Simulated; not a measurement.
# Sr2N4C2, r2SCAN: a self-consistent calculation at fixed positions

Program: an electronic-structure code (development build), plane waves with its own PAW datasets. The cell is strained, with displaced atoms. It was generated, and needn't be a real material.

## Input

Lengths are in Å, energies in eV and positions fractional. Keys for the starting density, mixing and convergence are left out.

```yaml
crystal:
  lattice:
    - [4.122134, 2.445635, -5.124945]
    - [-2.004636, 3.533357, -0.017103]
    - [2.043592, 1.175375, 5.089361]
  atoms:
    - { symbol: Sr, position: [0.496951, 0.001091, 0.001785] }
    - { symbol: Sr, position: [0.999784, 0.4873, 0.497485] }
    - { symbol: "N", position: [0.418283, 0.505856, 0.669337] }
    - { symbol: "N", position: [0.901614, 0.998393, 0.143576] }
    - { symbol: "N", position: [0.067458, 0.00999, 0.842191] }
    - { symbol: "N", position: [0.572203, 0.511842, 0.323166] }
    - { symbol: C, position: [0.012747, 0.988639, 0.009812] }
    - { symbol: C, position: [0.489904, 0.501103, 0.478872] }
kpoints:
  mp_grid: { grid: [3, 5, 4], shift: [0.0, 0.5, 0.5] }
magnetization:
  spin_polarized: false
scf:
  occupations: { method: fermi_dirac, width: 0.0131 }
  lower_state_search: "off"
hamiltonian:
  pseudopotentials: { kind: paw }
  xc: r2scan
basis:
  ecutwfc: 500
```

## Result

- Free energy: -9159.5251 eV per cell, -1144.9406 eV per atom (its zero depends on the PAW datasets)
- Energy extrapolated to zero smearing: -9159.5251 eV per cell
- Valence electrons: 48
- k-points at the start of the run: 30
- Spin: not polarised

Electrons near each atom are the smooth valence density's integral over a sphere (radii in Å: Sr 1.40, N 1.02, C 1.06). The spheres may overlap, only waves up to 11 Å⁻¹ are summed, and the values aren't ionic charges.

| Atom | Electrons |
|---|---|
| Sr 1 | 8.01 |
| Sr 2 | 7.98 |
| N 3 | 5.11 |
| N 4 | 5.26 |
| N 5 | 5.52 |
| N 6 | 5.36 |
| C 7 | 5.43 |
| C 8 | 4.93 |

Long-wave Fourier components of the smooth valence density, as the integral over the cell of the density times exp(-iG·r), in electrons:

| h k l | d, Å | Re | Im |
|---|---|---|---|
| 1 0 0 | 6.502 | -0.21 | -0.07 |
| 0 0 1 | 5.198 | 1.16 | -0.65 |
| 1 0 -1 | 5.101 | -7.35 | -0.19 |
| 0 1 0 | 4.062 | 0.09 | -0.07 |
| 1 0 1 | 3.473 | 7.49 | 1.37 |
| 1 1 0 | 3.472 | 7.56 | -0.12 |
| 1 -1 0 | 3.419 | 7.84 | 1.50 |
| 2 0 -1 | 3.387 | 0.42 | -0.20 |
| 2 0 0 | 3.251 | 22.6 | 1.12 |
| 0 1 1 | 3.209 | 22.6 | 0.68 |
| 0 1 -1 | 3.193 | 21.8 | -0.26 |
| 1 1 -1 | 3.191 | 0.62 | 0.49 |
| 1 -1 -1 | 3.165 | 0.86 | -0.64 |
| 1 0 -2 | 2.804 | 0.94 | -0.02 |

This state isn't known to be the ground state.
